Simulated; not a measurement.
# H4V4Sr2, PBE +U: a self-consistent calculation at fixed positions

Program: an electronic-structure code (development build), plane waves with its own PAW datasets. The cell is a known structure type with other elements put in, at an estimated volume. It was generated, and needn't be a real material.

## Input

Lengths are in Å, energies in eV and positions fractional. Keys for the starting density, mixing and convergence are left out.

```yaml
crystal:
  lattice:
    - [0.0, 7.70926487, 0.0]
    - [-2.22547638, 3.85463243, 4.64383069]
    - [2.22547638, 3.85463243, 4.64383069]
  atoms:
    - { symbol: H, position: [0.28455, 0.04885, 0.04875] }
    - { symbol: H, position: [0.78455, 0.54885, 0.54875] }
    - { symbol: H, position: [0.21545, 0.45115, 0.45125] }
    - { symbol: H, position: [0.71545, 0.95115, 0.95125] }
    - { symbol: V, position: [0.1039, 0.2295, 0.2294], spin: 2.0 }
    - { symbol: V, position: [0.6039, 0.7295, 0.7294], spin: 2.0 }
    - { symbol: V, position: [0.3961, 0.2705, 0.2706], spin: -2.0 }
    - { symbol: V, position: [0.8961, 0.7705, 0.7706], spin: -2.0 }
    - { symbol: Sr, position: [0.0, 0.0, 0.0] }
    - { symbol: Sr, position: [0.5, 0.5, 0.5] }
kpoints:
  mp_grid: { grid: [3, 5, 5], shift: [0.0, 0.0, 0.0] }
magnetization:
  spin_polarized: true
scf:
  occupations: { method: fermi_dirac }
  lower_state_search: "off"
hamiltonian:
  pseudopotentials: { kind: paw }
  xc: pbe
  hubbard:
    projectors: all-electron-ortho-atomic
    sites: [{ species: V, l: d, u_eff: 4.3 }]
basis:
  ecutwfc: 420
```

## Result

- Free energy: -18787.0391 eV per cell, -1878.7039 eV per atom (its zero depends on the PAW datasets)
- Energy extrapolated to zero smearing: -18787.0031 eV per cell
- Valence electrons: 76
- k-points at the start of the run: 38
- Spin: collinear
- Total spin moment of the cell: about 0.0 μB

Electrons near each atom are the smooth valence density's integral over a sphere (radii in Å: H 0.66, V 1.40, Sr 1.40). The spheres may overlap, only waves up to 11 Å⁻¹ are summed, and the values aren't ionic charges. The spin moments are the program's own, from other spheres that don't overlap.

| Atom | Electrons | Spin moment, μB |
|---|---|---|
| H 1 | 0.70 | -0.01 |
| H 2 | 0.70 | -0.01 |
| H 3 | 0.70 | 0.01 |
| H 4 | 0.70 | 0.01 |
| V 5 | 12.22 | 1.90 |
| V 6 | 12.22 | 1.90 |
| V 7 | 12.22 | -1.90 |
| V 8 | 12.22 | -1.90 |
| Sr 9 | 8.07 | 0.00 |
| Sr 10 | 8.07 | 0.00 |

Long-wave Fourier components of the smooth valence density, as its integral over the cell times exp(-iG·r), in electrons:

| h k l | d, Å | Re | Im |
|---|---|---|---|
| 0 1 1 | 4.644 | -24.4 | 0.00 |
| 1 0 1 | 3.855 | -9.24 | 0.00 |
| 1 1 0 | 3.855 | -9.27 | 0.00 |
| 2 1 1 | 3.855 | -9.24 | 0.00 |
| 1 0 -1 | 2.966 | 33.1 | 0.00 |
| 1 -1 0 | 2.966 | 33.1 | 0.00 |
| 1 1 2 | 2.966 | 14.8 | 0.00 |
| 1 2 1 | 2.966 | 14.8 | 0.00 |
| 2 0 0 | 2.966 | 14.8 | 0.00 |
| 2 2 2 | 2.966 | 33.1 | 0.00 |
| 0 2 2 | 2.322 | 31.6 | 0.00 |
| 0 1 -1 | 2.225 | 34.2 | 0.00 |
| 3 1 2 | 2.225 | 34.1 | 0.00 |
| 3 2 1 | 2.225 | 34.1 | 0.00 |

This state isn't known to be the ground state.
